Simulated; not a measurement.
# Ba2Cu3Br2O4, r2SCAN: a self-consistent calculation at fixed positions

Program: an electronic-structure code (development build), plane waves with its own PAW datasets. The cell is strained, with displaced atoms. It was generated, and needn't be a real material.

## Input

Lengths are in Å, energies in eV and positions fractional. Keys for the starting density, mixing and convergence are left out.

```yaml
crystal:
  lattice:
    - [-0.044169, 5.609707, 0.061753]
    - [5.5598, -0.044169, 0.043101]
    - [2.701181, 2.701626, -7.121577]
  atoms:
    - { symbol: Ba, position: [0.370407, 0.373449, 0.257278] }
    - { symbol: Ba, position: [0.637354, 0.628588, 0.728221] }
    - { symbol: Cu, position: [0.49985, 0.990209, 0.996596] }
    - { symbol: Cu, position: [0.997366, 0.485465, 0.001841] }
    - { symbol: Cu, position: [0.003186, 0.009762, 0.99313] }
    - { symbol: Br, position: [0.747408, 0.248796, 0.510138] }
    - { symbol: Br, position: [0.255871, 0.743118, 0.516963] }
    - { symbol: O, position: [0.242803, 0.229672, 0.010259] }
    - { symbol: O, position: [0.245965, 0.738376, 0.007464] }
    - { symbol: O, position: [0.754357, 0.747924, 0.99698] }
    - { symbol: O, position: [0.753899, 0.261082, 0.995608] }
kpoints:
  mp_grid: { grid: [4, 4, 3], shift: [0.0, 0.0, 0.0] }
magnetization:
  spin_polarized: false
scf:
  occupations: { method: fermi_dirac }
  lower_state_search: "off"
hamiltonian:
  pseudopotentials: { kind: paw }
  xc: r2scan
basis:
  ecutwfc: 500
```

## Result

- Free energy: -39689.9262 eV per cell, -3608.1751 eV per atom (its zero depends on the PAW datasets)
- Energy extrapolated to zero smearing: -39689.8554 eV per cell
- Valence electrons: 115
- k-points at the start of the run: 26
- Spin: not polarised

Electrons near each atom are the smooth valence density's integral over a sphere (radii in Å: Ba 1.40, Cu 1.40, Br 1.40, O 0.95). The spheres may overlap, only waves up to 11 Å⁻¹ are summed, and the values aren't ionic charges.

| Atom | Electrons |
|---|---|
| Ba 1 | 7.38 |
| Ba 2 | 7.37 |
| Cu 3 | 18.88 |
| Cu 4 | 19.04 |
| Cu 5 | 18.95 |
| Br 6 | 6.16 |
| Br 7 | 6.16 |
| O 8 | 5.70 |
| O 9 | 5.67 |
| O 10 | 5.67 |
| O 11 | 5.69 |

Long-wave Fourier components of the smooth valence density, as its integral over the cell times exp(-iG·r), in electrons:

| h k l | d, Å | Re | Im |
|---|---|---|---|
| 0 0 1 | 7.172 | 63.3 | 1.55 |
| 1 0 0 | 5.263 | 8.55 | 0.15 |
| 0 1 0 | 5.211 | 7.49 | -1.43 |
| 1 0 1 | 5.184 | 8.36 | -0.13 |
| 0 1 1 | 5.156 | 8.20 | -0.56 |
| 1 -1 0 | 3.980 | -14.3 | 2.33 |
| 1 1 1 | 3.917 | -14.2 | -3.39 |
| 1 0 -1 | 3.680 | 24.5 | -0.70 |
| 0 1 -1 | 3.654 | 23.0 | -2.84 |
| 1 0 2 | 3.599 | 21.1 | 0.84 |
| 0 1 2 | 3.597 | 22.8 | 1.53 |
| 0 0 2 | 3.586 | 64.8 | -1.15 |
| 1 -1 -1 | 3.487 | -8.99 | 2.18 |
| 1 1 0 | 3.477 | -8.46 | -4.49 |

This state isn't known to be the ground state.
